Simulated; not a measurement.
# VIr, r2SCAN: a self-consistent calculation at fixed positions

Program: an electronic-structure code (development build), plane waves with its own PAW datasets. The cell is a known structure type with other elements put in, at an estimated volume. It was generated, and needn't be a real material.

## Input

Lengths are in Å, energies in eV and positions fractional. Keys for the starting density, mixing and convergence are left out.

```yaml
crystal:
  lattice:
    - [3.035599, 0.0, 0.0]
    - [0.0, 3.035599, 0.0]
    - [0.0, 0.0, 3.035599]
  atoms:
    - { symbol: V, position: [0.5, 0.5, 0.5] }
    - { symbol: Ir, position: [0.0, 0.0, 0.0] }
kpoints:
  mp_grid: { grid: [6, 6, 6], shift: [0.5, 0.5, 0.5] }
magnetization:
  spin_polarized: false
scf:
  occupations: { method: gaussian, width: 0.2201 }
  lower_state_search: "off"
hamiltonian:
  pseudopotentials: { kind: paw }
  xc: r2scan
basis:
  ecutwfc: 500
```

## Result

- Free energy: -14866.2986 eV per cell, -7433.1493 eV per atom (its zero depends on the PAW datasets)
- Energy extrapolated to zero smearing: -14866.2275 eV per cell
- Valence electrons: 30
- k-points at the start of the run: 10
- Spin: not polarised

Electrons near each atom are the smooth valence density's integral over a sphere (radii in Å: V 1.40, Ir 1.40). The spheres may overlap, only waves up to 11 Å⁻¹ are summed, and the values aren't ionic charges.

| Atom | Electrons |
|---|---|
| V 1 | 12.50 |
| Ir 2 | 16.18 |

Long-wave Fourier components of the smooth valence density, as the integral over the cell of the density times exp(-iG·r), in electrons:

| h k l | d, Å | Re | Im |
|---|---|---|---|
| 0 0 1 | 3.036 | 1.68 | 0.00 |
| 0 1 0 | 3.036 | 1.68 | 0.00 |
| 1 0 0 | 3.036 | 1.68 | 0.00 |
| 0 1 1 | 2.147 | 12.5 | 0.00 |
| 0 1 -1 | 2.147 | 12.5 | 0.00 |
| 1 0 1 | 2.147 | 12.5 | 0.00 |
| 1 0 -1 | 2.147 | 12.5 | 0.00 |
| 1 1 0 | 2.147 | 12.5 | 0.00 |
| 1 -1 0 | 2.147 | 12.5 | 0.00 |
| 1 1 1 | 1.753 | -0.49 | 0.00 |
| 1 1 -1 | 1.753 | -0.49 | 0.00 |
| 1 -1 1 | 1.753 | -0.49 | 0.00 |
| 1 -1 -1 | 1.753 | -0.49 | 0.00 |
| 0 0 2 | 1.518 | 6.74 | 0.00 |

This state isn't known to be the ground state.
